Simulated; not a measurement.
# F6K2Zr, a composed functional: a self-consistent calculation at fixed positions

Program: an electronic-structure code (development build), plane waves with its own PAW datasets. The cell is a known structure type with other elements put in, then strained and with its atoms displaced. It was generated, and needn't be a real material.

## Input

Lengths are in Å, energies in eV and positions fractional. Keys for the starting density, mixing and convergence are left out.

```yaml
crystal:
  lattice:
    - [6.122152, 0.053921, -0.165752]
    - [-3.014379, 5.252483, 0.034691]
    - [-0.129695, -0.043536, 4.537743]
  atoms:
    - { symbol: F, position: [0.15389, 0.839337, 0.220317] }
    - { symbol: F, position: [0.169288, 0.326582, 0.262913] }
    - { symbol: F, position: [0.705337, 0.845119, 0.212759] }
    - { symbol: F, position: [0.845406, 0.144518, 0.790024] }
    - { symbol: F, position: [0.339908, 0.205017, 0.76555] }
    - { symbol: F, position: [0.848993, 0.683079, 0.828736] }
    - { symbol: K, position: [0.313836, 0.672615, 0.67891] }
    - { symbol: K, position: [0.689043, 0.336495, 0.392204] }
    - { symbol: Zr, position: [0.046006, 0.041385, 0.975726] }
kpoints:
  mp_grid: { grid: [4, 4, 4], shift: [0.0, 0.5, 0.0] }
magnetization:
  spin_polarized: false
scf:
  occupations: { method: fermi_dirac, width: 0.0252 }
  lower_state_search: "off"
hamiltonian:
  pseudopotentials: { kind: paw }
  xc: { exchange: { rpw86: 0.77, rpbe: 0.23 }, correlation: pbe }
basis:
  ecutwfc: 420
```

## Result

- Free energy: -12217.8596 eV per cell, -1357.5400 eV per atom (its zero depends on the PAW datasets)
- Energy extrapolated to zero smearing: -12217.8596 eV per cell
- Valence electrons: 72
- k-points at the start of the run: 32
- Spin: not polarised

Electrons near each atom are the smooth valence density's integral over a sphere (radii in Å: F 0.96, K 1.40, Zr 1.40). The spheres may overlap, only waves up to 11 Å⁻¹ are summed, and the values aren't ionic charges.

| Atom | Electrons |
|---|---|
| F 1 | 6.76 |
| F 2 | 6.75 |
| F 3 | 6.70 |
| F 4 | 6.84 |
| F 5 | 6.78 |
| F 6 | 6.75 |
| K 7 | 7.81 |
| K 8 | 7.82 |
| Zr 9 | 11.15 |

Long-wave Fourier components of the smooth valence density, as its integral over the cell times exp(-iG·r), in electrons:

| h k l | d, Å | Re | Im |
|---|---|---|---|
| 1 0 0 | 5.330 | 12.2 | -1.99 |
| 0 1 0 | 5.278 | 8.94 | -2.22 |
| 1 -1 0 | 5.253 | 11.1 | -0.24 |
| 0 0 1 | 4.532 | 7.45 | 2.20 |
| 1 0 -1 | 3.555 | 11.3 | 1.17 |
| 1 -1 -1 | 3.499 | 11.7 | -0.42 |
| 0 1 -1 | 3.469 | 8.78 | 3.48 |
| 0 1 1 | 3.408 | 13.8 | 3.04 |
| 1 -1 1 | 3.368 | 12.9 | -0.29 |
| 1 0 1 | 3.359 | 10.7 | -0.98 |
| 1 1 0 | 3.072 | 4.71 | 1.34 |
| 2 -1 0 | 3.057 | 5.22 | -0.85 |
| 1 -2 0 | 3.028 | 4.62 | 4.73 |
| 2 0 0 | 2.665 | -16.8 | -0.30 |

This state isn't known to be the ground state.
